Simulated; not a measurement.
# Cl6Y2, r2SCAN: a self-consistent calculation at fixed positions

Program: an electronic-structure code (development build), plane waves with its own PAW datasets. The cell is a known structure type with other elements put in, at an estimated volume. It was generated, and needn't be a real material.

## Input

Lengths are in Å, energies in eV and positions fractional. Keys for the starting density, mixing and convergence are left out.

```yaml
crystal:
  lattice:
    - [3.425901, 5.933676, 0.0]
    - [3.425901, -5.933676, 0.0]
    - [2.282606, 0.0, -6.072771]
  atoms:
    - { symbol: Cl, position: [0.21, 0.21, 0.79] }
    - { symbol: Cl, position: [0.79, 0.79, 0.21] }
    - { symbol: Cl, position: [0.417, 0.083, 0.25] }
    - { symbol: Cl, position: [0.917, 0.583, 0.75] }
    - { symbol: Cl, position: [0.583, 0.917, 0.75] }
    - { symbol: Cl, position: [0.083, 0.417, 0.25] }
    - { symbol: "Y", position: [0.167, 0.833, 0.0] }
    - { symbol: "Y", position: [0.833, 0.167, 0.0] }
kpoints:
  mp_grid: { grid: [3, 3, 3], shift: [0.0, 0.0, 0.0] }
magnetization:
  spin_polarized: false
scf:
  occupations: { method: fermi_dirac, width: 0.0576 }
  lower_state_search: "off"
hamiltonian:
  pseudopotentials: { kind: paw }
  xc: r2scan
basis:
  ecutwfc: 500
```

## Result

- Free energy: -14241.1087 eV per cell, -1780.1386 eV per atom (its zero depends on the PAW datasets)
- Energy extrapolated to zero smearing: -14241.1087 eV per cell
- Valence electrons: 64
- k-points at the start of the run: 10
- Spin: not polarised

Electrons near each atom are the smooth valence density's integral over a sphere (radii in Å: Cl 1.28, Y 1.40). The spheres may overlap, only waves up to 11 Å⁻¹ are summed, and the values aren't ionic charges.

| Atom | Electrons |
|---|---|
| Cl 1 | 6.31 |
| Cl 2 | 6.31 |
| Cl 3 | 6.23 |
| Cl 4 | 6.23 |
| Cl 5 | 6.23 |
| Cl 6 | 6.23 |
| Y 7 | 8.75 |
| Y 8 | 8.75 |

Long-wave Fourier components of the smooth valence density, as its integral over the cell times exp(-iG·r), in electrons:

| h k l | d, Å | Re | Im |
|---|---|---|---|
| 0 0 1 | 6.073 | 20.1 | 0.00 |
| 1 -1 0 | 5.934 | -8.58 | 0.00 |
| 0 1 0 | 5.642 | 11.1 | 0.00 |
| 1 0 0 | 5.642 | 11.1 | 0.00 |
| 0 1 1 | 4.971 | 7.68 | 0.00 |
| 1 0 1 | 4.971 | 7.68 | 0.00 |
| 1 -1 1 | 4.244 | -4.49 | 0.00 |
| 1 -1 -1 | 4.244 | -4.49 | 0.00 |
| 0 1 -1 | 3.613 | 7.33 | 0.00 |
| 1 0 -1 | 3.613 | 7.33 | 0.00 |
| 1 -2 0 | 3.367 | -9.50 | 0.00 |
| 2 -1 0 | 3.367 | -9.50 | 0.00 |
| 1 1 1 | 3.367 | 13.6 | 0.00 |
| 1 1 0 | 3.207 | -10.9 | 0.00 |

This state isn't known to be the ground state.
